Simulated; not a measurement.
# CrNaS2, a composed functional: a self-consistent calculation at fixed positions

Program: an electronic-structure code (development build), plane waves with its own PAW datasets. The cell is strained, with displaced atoms. It was generated, and needn't be a real material.

## Input

Lengths are in Å, energies in eV and positions fractional. Keys for the starting density, mixing and convergence are left out.

```yaml
crystal:
  lattice:
    - [0.01865, -1.758292, 3.008907]
    - [0.895303, -3.334071, -0.024617]
    - [6.622058, -0.039518, 0.018486]
  atoms:
    - { symbol: Cr, position: [0.002771, 0.984794, 0.002639], spin: 3.0 }
    - { symbol: Na, position: [0.489964, 0.020088, 0.490621] }
    - { symbol: S, position: [0.264455, 0.468873, 0.787536] }
    - { symbol: S, position: [0.722305, 0.52538, 0.201763] }
kpoints:
  mp_grid: { grid: [6, 6, 3], shift: [0, 0, 0] }
magnetization:
  spin_polarized: true
scf:
  occupations: { method: fermi_dirac }
hamiltonian:
  pseudopotentials: { kind: paw }
  xc:
    exchange: pbe
    correlation: pbe
    exx: { coeff: 0.498, omega: 0.188 }
basis:
  ecutwfc: 420
```

## Result

- Free energy: -6674.6032 eV per cell, -1668.6508 eV per atom (its zero depends on the PAW datasets)
- Energy extrapolated to zero smearing: -6674.6032 eV per cell
- Valence electrons: 35
- k-points at the start of the run: 56
- Spin: collinear
- Total spin moment of the cell: about 3.0 μB

Electrons near each atom are the smooth valence density's integral over a sphere (radii in Å: Cr 1.40, Na 1.40, S 1.32). The spheres may overlap, only waves up to 11 Å⁻¹ are summed, and the values aren't ionic charges. The spin moments are the program's own, from other spheres that don't overlap.

| Atom | Electrons | Spin moment, μB |
|---|---|---|
| Cr 1 | 13.35 | 2.87 |
| Na 2 | 8.41 | 0.00 |
| S 3 | 5.53 | -0.09 |
| S 4 | 5.59 | -0.08 |

Long-wave Fourier components of the smooth valence density, as the integral over the cell of the density times exp(-iG·r), in electrons:

| h k l | d, Å | Re | Im |
|---|---|---|---|
| 0 0 1 | 6.324 | 7.01 | -0.58 |
| 0 0 2 | 3.162 | 11.3 | 0.15 |
| 1 0 0 | 3.023 | 1.93 | -0.60 |
| 0 1 1 | 2.982 | 2.09 | 1.16 |
| 1 1 0 | 2.944 | 2.30 | 1.11 |
| 1 0 -1 | 2.888 | 10.6 | -0.03 |
| 0 1 0 | 2.888 | 10.5 | -0.05 |
| 1 1 1 | 2.858 | 10.7 | 0.07 |
| 1 0 1 | 2.591 | 18.2 | 0.74 |
| 0 1 2 | 2.540 | 17.9 | 0.76 |
| 1 1 -1 | 2.513 | 17.7 | 0.12 |
| 0 1 -1 | 2.374 | 0.51 | 2.00 |
| 1 1 2 | 2.361 | 0.34 | -0.16 |
| 1 0 -2 | 2.354 | 0.57 | 0.47 |

This state isn't known to be the ground state. A hybrid can settle in a wrong state on a partly filled d or f shell, so these values are doubtful.
